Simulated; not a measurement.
# P2AuCa2, a composed functional: a self-consistent calculation at fixed positions

Program: an electronic-structure code (development build), plane waves with its own PAW datasets. The cell is a crystal's, with a point defect. It was generated, and needn't be a real material.

## Input

Lengths are in Å, energies in eV and positions fractional. Keys for the starting density, mixing and convergence are left out.

```yaml
crystal:
  lattice:
    - [4.186694, 0.018991, -0.02604]
    - [-2.0769, 3.63486, -0.021318]
    - [-0.048277, -0.073509, 7.79046]
  atoms:
    - { symbol: P, position: [0.345191, 0.690961, 0.750882] }
    - { symbol: P, position: [0.674237, 0.342959, 0.252953] }
    - { symbol: Au, position: [0.349917, 0.659659, 0.256804] }
    - { symbol: Ca, position: [0.972312, 0.991803, 0.995652] }
    - { symbol: Ca, position: [0.990257, 0.999147, 0.503782] }
kpoints:
  mp_grid: { grid: [5, 5, 3], shift: [0.5, 0.5, 0.0] }
magnetization:
  spin_polarized: false
scf:
  occupations: { method: fermi_dirac }
  lower_state_search: "off"
hamiltonian:
  pseudopotentials: { kind: paw }
  xc: { exchange: { rpbe: 0.36, b88: 0.64 }, correlation: vwn5 }
basis:
  ecutwfc: 420
```

## Result

- Free energy: -18513.5236 eV per cell, -3702.7047 eV per atom (its zero depends on the PAW datasets)
- Energy extrapolated to zero smearing: -18513.4758 eV per cell
- Valence electrons: 49
- k-points at the start of the run: 38
- Spin: not polarised

Electrons near each atom are the smooth valence density's integral over a sphere (radii in Å: P 1.39, Au 1.40, Ca 1.40). The spheres may overlap, only waves up to 11 Å⁻¹ are summed, and the values aren't ionic charges.

| Atom | Electrons |
|---|---|
| P 1 | 4.30 |
| P 2 | 4.86 |
| Au 3 | 18.15 |
| Ca 4 | 8.41 |
| Ca 5 | 8.43 |

Long-wave Fourier components of the smooth valence density, as its integral over the cell times exp(-iG·r), in electrons:

| h k l | d, Å | Re | Im |
|---|---|---|---|
| 0 0 1 | 7.789 | -0.81 | -17.0 |
| 0 0 2 | 3.894 | -6.24 | 1.40 |
| 1 0 0 | 3.644 | 2.15 | -9.30 |
| 0 1 0 | 3.644 | 3.23 | 12.1 |
| 1 -1 0 | 3.616 | 5.11 | 13.7 |
| 1 0 -1 | 3.326 | 6.69 | -6.47 |
| 0 1 -1 | 3.325 | -6.40 | -7.72 |
| 1 -1 -1 | 3.282 | -7.80 | -4.79 |
| 1 -1 1 | 3.278 | 8.14 | 4.68 |
| 0 1 1 | 3.277 | 7.01 | 7.36 |
| 1 0 1 | 3.276 | -6.23 | 8.52 |
| 1 0 -2 | 2.688 | 17.0 | 10.0 |
| 0 1 -2 | 2.686 | 17.8 | -8.14 |
| 1 -1 -2 | 2.652 | 16.0 | -8.29 |

This state isn't known to be the ground state.
